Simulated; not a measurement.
# Cu2Ir4S8, PBE: a self-consistent calculation at fixed positions

Program: an electronic-structure code (development build), plane waves with its own PAW datasets. The cell is a crystal's, with a point defect. It was generated, and needn't be a real material.

## Input

Lengths are in Å, energies in eV and positions fractional. Keys for the starting density, mixing and convergence are left out.

```yaml
crystal:
  lattice:
    - [-0.029539, 4.962192, 5.249163]
    - [4.747503, 0.008784, 5.21084]
    - [4.735951, 4.912317, 0.020336]
  atoms:
    - { symbol: Cu, position: [0.017488, 0.974408, 0.985279], spin: 1.0 }
    - { symbol: Cu, position: [0.202196, 0.269895, 0.259111], spin: -1.0 }
    - { symbol: Ir, position: [0.597731, 0.666581, 0.588773], spin: 1.0 }
    - { symbol: S, position: [0.134227, 0.680084, 0.573165] }
    - { symbol: Ir, position: [0.640337, 0.612635, 0.090629], spin: -1.0 }
    - { symbol: Ir, position: [0.651487, 0.146298, 0.591435], spin: 1.0 }
    - { symbol: S, position: [0.398384, 0.386578, 0.391838] }
    - { symbol: S, position: [0.401146, 0.914218, 0.838801] }
    - { symbol: Ir, position: [0.397897, 0.384265, 0.848508], spin: -1.0 }
    - { symbol: S, position: [0.915848, 0.373298, 0.87173] }
    - { symbol: S, position: [0.850704, 0.376427, 0.383318] }
    - { symbol: S, position: [0.902195, 0.871788, 0.859787] }
    - { symbol: S, position: [0.34647, 0.882963, 0.393478] }
    - { symbol: S, position: [0.856071, 0.847327, 0.437713] }
kpoints:
  mp_grid: { grid: [3, 3, 3], shift: [0.0, 0.5, 0.0] }
magnetization:
  spin_polarized: true
scf:
  occupations: { method: cold, width: 0.0351 }
hamiltonian:
  pseudopotentials: { kind: paw }
  xc: pbe
total_charge: 2
basis:
  ecutwfc: 420
```

## Result

- Free energy: -68226.4938 eV per cell, -4873.3210 eV per atom (its zero depends on the PAW datasets)
- Energy extrapolated to zero smearing: -68226.4945 eV per cell
- Valence electrons: 152
- k-points at the start of the run: 14
- Spin: collinear
- Total spin moment of the cell: about -1.1 μB

Electrons near each atom are the smooth valence density's integral over a sphere (radii in Å: Cu 1.40, Ir 1.40, S 1.32). The spheres may overlap, only waves up to 11 Å⁻¹ are summed, and the values aren't ionic charges. The spin moments are the program's own, from other spheres that don't overlap.

| Atom | Electrons | Spin moment, μB |
|---|---|---|
| Cu 1 | 18.87 | -0.01 |
| Cu 2 | 18.91 | -0.04 |
| Ir 3 | 16.10 | -0.07 |
| S 4 | 5.52 | 0.00 |
| Ir 5 | 15.84 | 0.00 |
| Ir 6 | 16.42 | -0.12 |
| S 7 | 5.39 | -0.01 |
| S 8 | 5.36 | 0.00 |
| Ir 9 | 15.86 | -0.59 |
| S 10 | 5.27 | -0.01 |
| S 11 | 5.71 | 0.00 |
| S 12 | 5.50 | -0.01 |
| S 13 | 5.53 | 0.00 |
| S 14 | 5.64 | 0.00 |

Long-wave Fourier components of the smooth valence density, as its integral over the cell times exp(-iG·r), in electrons:

| h k l | d, Å | Re | Im |
|---|---|---|---|
| 1 0 0 | 5.771 | -12.1 | 3.80 |
| 1 1 1 | 5.723 | -8.42 | 11.7 |
| 0 1 0 | 5.715 | -3.94 | -6.50 |
| 0 0 1 | 5.695 | 2.06 | 5.98 |
| 1 1 0 | 5.220 | 6.12 | -3.19 |
| 1 0 1 | 4.933 | 5.74 | -22.4 |
| 0 1 1 | 4.756 | -5.18 | 6.89 |
| 2 1 1 | 3.606 | 46.6 | 1.72 |
| 0 1 -1 | 3.564 | 13.8 | -2.71 |
| 1 0 -1 | 3.522 | 30.5 | 3.75 |
| 1 2 1 | 3.509 | 29.8 | 10.5 |
| 1 -1 0 | 3.438 | 43.9 | 1.93 |
| 1 1 2 | 3.409 | 16.2 | -1.40 |
| 2 1 0 | 3.118 | 17.1 | 15.8 |

This state isn't known to be the ground state.
